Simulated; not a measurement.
# Cr4Al2B4, r2SCAN: a self-consistent calculation at fixed positions

Program: an electronic-structure code (development build), plane waves with its own PAW datasets. The cell is strained, with displaced atoms. It was generated, and needn't be a real material.

## Input

Lengths are in Å, energies in eV and positions fractional. Keys for the starting density, mixing and convergence are left out.

```yaml
crystal:
  lattice:
    - [5.744091, 0.117362, 0.035611]
    - [1.325632, -5.697295, 0.217951]
    - [-0.017988, 0.112268, -2.976048]
  atoms:
    - { symbol: Cr, position: [0.075603, 0.690608, 0.933568] }
    - { symbol: Cr, position: [0.583482, 0.703216, 0.016727] }
    - { symbol: Cr, position: [0.426716, 0.261174, 0.979337] }
    - { symbol: Cr, position: [0.956294, 0.300295, 0.05708] }
    - { symbol: Al, position: [0.200205, 0.037132, 0.546113] }
    - { symbol: Al, position: [0.766218, 0.99716, 0.526829] }
    - { symbol: B, position: [0.186264, 0.396039, 0.511698] }
    - { symbol: B, position: [0.647428, 0.383853, 0.463445] }
    - { symbol: B, position: [0.352874, 0.584747, 0.495551] }
    - { symbol: B, position: [0.82542, 0.62169, 0.454126] }
kpoints:
  mp_grid: { grid: [3, 3, 6], shift: [0.5, 0.0, 0.0] }
magnetization:
  spin_polarized: false
scf:
  occupations: { method: fermi_dirac }
  lower_state_search: "off"
hamiltonian:
  pseudopotentials: { kind: paw }
  xc: r2scan
basis:
  ecutwfc: 500
```

## Result

- Free energy: -15237.9103 eV per cell, -1523.7910 eV per atom (its zero depends on the PAW datasets)
- Energy extrapolated to zero smearing: -15237.7856 eV per cell
- Valence electrons: 74
- k-points at the start of the run: 28
- Spin: not polarised

Electrons near each atom are the smooth valence density's integral over a sphere (radii in Å: Cr 1.40, Al 1.40, B 1.15). The spheres may overlap, only waves up to 11 Å⁻¹ are summed, and the values aren't ionic charges.

| Atom | Electrons |
|---|---|
| Cr 1 | 14.14 |
| Cr 2 | 14.06 |
| Cr 3 | 14.19 |
| Cr 4 | 14.24 |
| Al 5 | 2.80 |
| Al 6 | 2.63 |
| B 7 | 3.68 |
| B 8 | 3.20 |
| B 9 | 3.41 |
| B 10 | 3.41 |

Long-wave Fourier components of the smooth valence density, as the integral over the cell of the density times exp(-iG·r), in electrons:

| h k l | d, Å | Re | Im |
|---|---|---|---|
| 0 1 0 | 5.711 | -16.5 | -1.37 |
| 1 0 0 | 5.621 | 1.08 | -1.62 |
| 1 1 0 | 4.497 | -6.00 | 0.13 |
| 1 -1 0 | 3.647 | 0.98 | 0.10 |
| 0 0 1 | 2.970 | 29.5 | 0.35 |
| 0 2 0 | 2.856 | -28.8 | -4.73 |
| 2 0 0 | 2.811 | 19.7 | -3.32 |
| 1 2 0 | 2.789 | 0.45 | 3.29 |
| 2 1 0 | 2.757 | 18.1 | -0.79 |
| 0 1 -1 | 2.719 | -1.44 | -0.95 |
| 1 0 1 | 2.630 | 3.97 | -0.71 |
| 1 0 -1 | 2.621 | -4.02 | -0.87 |
| 0 1 1 | 2.558 | -9.32 | -0.18 |
| 1 1 -1 | 2.544 | 3.67 | -1.32 |

This state isn't known to be the ground state. Spin polarisation was switched off, and a magnetic state may lie much lower.
